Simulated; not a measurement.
# VF3K, a composed functional: a self-consistent calculation at fixed positions

Program: an electronic-structure code (development build), plane waves with its own PAW datasets. The cell is strained, with displaced atoms. It was generated, and needn't be a real material.

## Input

Lengths are in Å, energies in eV and positions fractional. Keys for the starting density, mixing and convergence are left out.

```yaml
crystal:
  lattice:
    - [4.139266, -0.056694, -0.079116]
    - [-0.056694, 4.228693, 0.05687]
    - [-0.079116, 0.05687, 4.338234]
  atoms:
    - { symbol: V, position: [0.552626, 0.485534, 0.444555], spin: 2.0 }
    - { symbol: F, position: [0.44193, 0.473762, 0.981051] }
    - { symbol: F, position: [0.972112, 0.465239, 0.506829] }
    - { symbol: F, position: [0.442014, 0.009946, 0.549908] }
    - { symbol: K, position: [0.992503, 0.991578, 0.025953] }
kpoints:
  mp_grid: { grid: [4, 4, 4], shift: [0, 0, 0] }
magnetization:
  spin_polarized: true
scf:
  occupations: { method: fermi_dirac }
hamiltonian:
  pseudopotentials: { kind: paw }
  xc: { exchange: pbe, correlation: pbe, exx: { coeff: 0.232 } }
basis:
  ecutwfc: 420
```

## Result

- Free energy: -6880.1529 eV per cell, -1376.0306 eV per atom (its zero depends on the PAW datasets)
- Energy extrapolated to zero smearing: -6880.1529 eV per cell
- Valence electrons: 43
- k-points at the start of the run: 36
- Spin: collinear
- Total spin moment of the cell: about 3.0 μB

Electrons near each atom are the smooth valence density's integral over a sphere (radii in Å: V 1.40, F 0.96, K 1.40). The spheres may overlap, only waves up to 11 Å⁻¹ are summed, and the values aren't ionic charges. The spin moments are the program's own, from other spheres that don't overlap.

| Atom | Electrons | Spin moment, μB |
|---|---|---|
| V 1 | 12.54 | 1.94 |
| F 2 | 6.74 | 0.02 |
| F 3 | 6.84 | 0.05 |
| F 4 | 6.73 | 0.01 |
| K 5 | 7.81 | 0.01 |

Long-wave Fourier components of the smooth valence density, as its integral over the cell times exp(-iG·r), in electrons:

| h k l | d, Å | Re | Im |
|---|---|---|---|
| 0 0 1 | 4.335 | -9.17 | -1.52 |
| 0 1 0 | 4.226 | -9.65 | -3.39 |
| 1 0 0 | 4.136 | -8.64 | 0.10 |
| 0 1 1 | 3.066 | 7.69 | 4.57 |
| 1 0 -1 | 3.049 | 5.01 | -3.34 |
| 1 -1 0 | 2.996 | 7.52 | -4.45 |
| 0 1 -1 | 2.988 | 7.45 | -1.29 |
| 1 0 1 | 2.939 | 8.40 | -3.43 |
| 1 1 0 | 2.918 | 7.36 | -2.45 |
| 1 -1 -1 | 2.518 | 12.5 | 9.61 |
| 1 1 -1 | 2.430 | 10.7 | 11.9 |
| 1 -1 1 | 2.414 | 10.9 | 1.50 |
| 1 1 1 | 2.412 | 9.97 | 3.47 |
| 0 0 2 | 2.167 | 20.3 | 1.15 |

This state isn't known to be the ground state.
